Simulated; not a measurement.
# CsI, PBE: a self-consistent calculation at fixed positions

Program: an electronic-structure code (development build), plane waves with its own PAW datasets. The cell is a known structure type with other elements put in, at an estimated volume. It was generated, and needn't be a real material.

## Input

Lengths are in Å, energies in eV and positions fractional. Keys for the starting density, mixing and convergence are left out.

```yaml
crystal:
  lattice:
    - [0.0, 3.745078, 3.745078]
    - [3.745078, 0.0, 3.745078]
    - [3.745078, 3.745078, 0.0]
  atoms:
    - { symbol: Cs, position: [0.0, 0.0, 0.0] }
    - { symbol: I, position: [0.5, 0.5, 0.5] }
kpoints:
  mp_grid: { grid: [4, 4, 4], shift: [0.0, 0.0, 0.0] }
magnetization:
  spin_polarized: false
scf:
  occupations: { method: fermi_dirac, width: 0.054 }
  lower_state_search: "off"
hamiltonian:
  pseudopotentials: { kind: paw }
  xc: pbe
basis:
  ecutwfc: 420
```

## Result

- Free energy: -13186.7427 eV per cell, -6593.3713 eV per atom (its zero depends on the PAW datasets)
- Energy extrapolated to zero smearing: -13186.7427 eV per cell
- Valence electrons: 26
- k-points at the start of the run: 8
- Spin: not polarised

Electrons near each atom are the smooth valence density's integral over a sphere (radii in Å: Cs 1.40, I 1.40). The spheres may overlap, only waves up to 11 Å⁻¹ are summed, and the values aren't ionic charges.

| Atom | Electrons |
|---|---|
| Cs 1 | 6.70 |
| I 2 | 15.14 |

Long-wave Fourier components of the smooth valence density, as its integral over the cell times exp(-iG·r), in electrons:

| h k l | d, Å | Re | Im |
|---|---|---|---|
| 0 0 1 | 4.324 | -7.98 | 0.00 |
| 0 1 0 | 4.324 | -7.98 | 0.00 |
| 1 0 0 | 4.324 | -7.98 | 0.00 |
| 1 1 1 | 4.324 | -7.98 | 0.00 |
| 0 1 1 | 3.745 | 16.4 | 0.00 |
| 1 0 1 | 3.745 | 16.4 | 0.00 |
| 1 1 0 | 3.745 | 16.4 | 0.00 |
| 0 1 -1 | 2.648 | 11.2 | 0.00 |
| 1 0 -1 | 2.648 | 11.2 | 0.00 |
| 1 1 2 | 2.648 | 11.2 | 0.00 |
| 1 2 1 | 2.648 | 11.2 | 0.00 |
| 1 -1 0 | 2.648 | 11.2 | 0.00 |
| 2 1 1 | 2.648 | 11.2 | 0.00 |
| 0 1 2 | 2.258 | -6.22 | 0.00 |

This state isn't known to be the ground state.
